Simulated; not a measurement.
# B2O6Ba2Na2, a composed functional: a self-consistent calculation at fixed positions

Program: an electronic-structure code (development build), plane waves with its own PAW datasets. The cell is strained, with displaced atoms. It was generated, and needn't be a real material.

## Input

Lengths are in Å, energies in eV and positions fractional. Keys for the starting density, mixing and convergence are left out.

```yaml
crystal:
  lattice:
    - [4.80783, 2.828475, -0.012091]
    - [4.745415, -2.721166, 0.038795]
    - [0.94254, 0.066576, -5.992345]
  atoms:
    - { symbol: B, position: [0.820912, 0.823998, 0.744893] }
    - { symbol: B, position: [0.161756, 0.168117, 0.246047] }
    - { symbol: O, position: [0.68654, 0.716773, 0.685459] }
    - { symbol: O, position: [0.27734, 0.304847, 0.317875] }
    - { symbol: Ba, position: [0.165279, 0.175806, 0.761221] }
    - { symbol: Ba, position: [0.810698, 0.829963, 0.262531] }
    - { symbol: O, position: [0.666689, 0.131267, 0.770701] }
    - { symbol: O, position: [0.881234, 0.304492, 0.210225] }
    - { symbol: O, position: [0.30276, 0.868021, 0.210547] }
    - { symbol: O, position: [0.110544, 0.674278, 0.776952] }
    - { symbol: Na, position: [0.501484, 0.515144, 0.994644] }
    - { symbol: Na, position: [0.46024, 0.518731, 0.49862] }
kpoints:
  mp_grid: { grid: [4, 4, 3], shift: [0.0, 0.5, 0.0] }
magnetization:
  spin_polarized: false
scf:
  occupations: { method: cold, width: 0.0166 }
  lower_state_search: "off"
hamiltonian:
  pseudopotentials: { kind: paw }
  xc: { exchange: { pbe: 0.43, slater: 0.57 }, correlation: pbe }
basis:
  ecutwfc: 420
```

## Result

- Free energy: -18220.2896 eV per cell, -1518.3575 eV per atom (its zero depends on the PAW datasets)
- Energy extrapolated to zero smearing: -18220.2896 eV per cell
- Valence electrons: 80
- k-points at the start of the run: 24
- Spin: not polarised

Electrons near each atom are the smooth valence density's integral over a sphere (radii in Å: B 1.15, O 0.95, Ba 1.40, Na 1.40). The spheres may overlap, only waves up to 11 Å⁻¹ are summed, and the values aren't ionic charges.

| Atom | Electrons |
|---|---|
| B 1 | 5.38 |
| B 2 | 5.20 |
| O 3 | 5.94 |
| O 4 | 5.84 |
| Ba 5 | 7.41 |
| Ba 6 | 7.39 |
| O 7 | 5.72 |
| O 8 | 5.79 |
| O 9 | 5.75 |
| O 10 | 5.77 |
| Na 11 | 8.51 |
| Na 12 | 8.49 |

Long-wave Fourier components of the smooth valence density, as its integral over the cell times exp(-iG·r), in electrons:

| h k l | d, Å | Re | Im |
|---|---|---|---|
| 0 0 1 | 5.994 | -0.15 | 0.50 |
| 1 0 0 | 4.824 | -7.20 | -1.89 |
| 0 1 0 | 4.743 | -7.66 | 1.47 |
| 1 1 0 | 4.720 | 4.31 | -0.05 |
| 1 1 1 | 4.018 | -3.13 | -4.29 |
| 1 0 1 | 3.943 | -3.44 | -0.36 |
| 0 1 1 | 3.834 | -3.19 | -1.22 |
| 0 1 -1 | 3.614 | 6.59 | -0.49 |
| 1 0 -1 | 3.597 | 7.42 | 2.43 |
| 1 1 -1 | 3.461 | 13.5 | -1.85 |
| 0 0 2 | 2.997 | -18.8 | -0.10 |
| 1 -1 0 | 2.774 | 12.8 | 4.59 |
| 2 1 0 | 2.760 | -14.7 | -2.47 |
| 1 1 2 | 2.725 | 7.26 | -1.61 |

This state isn't known to be the ground state.
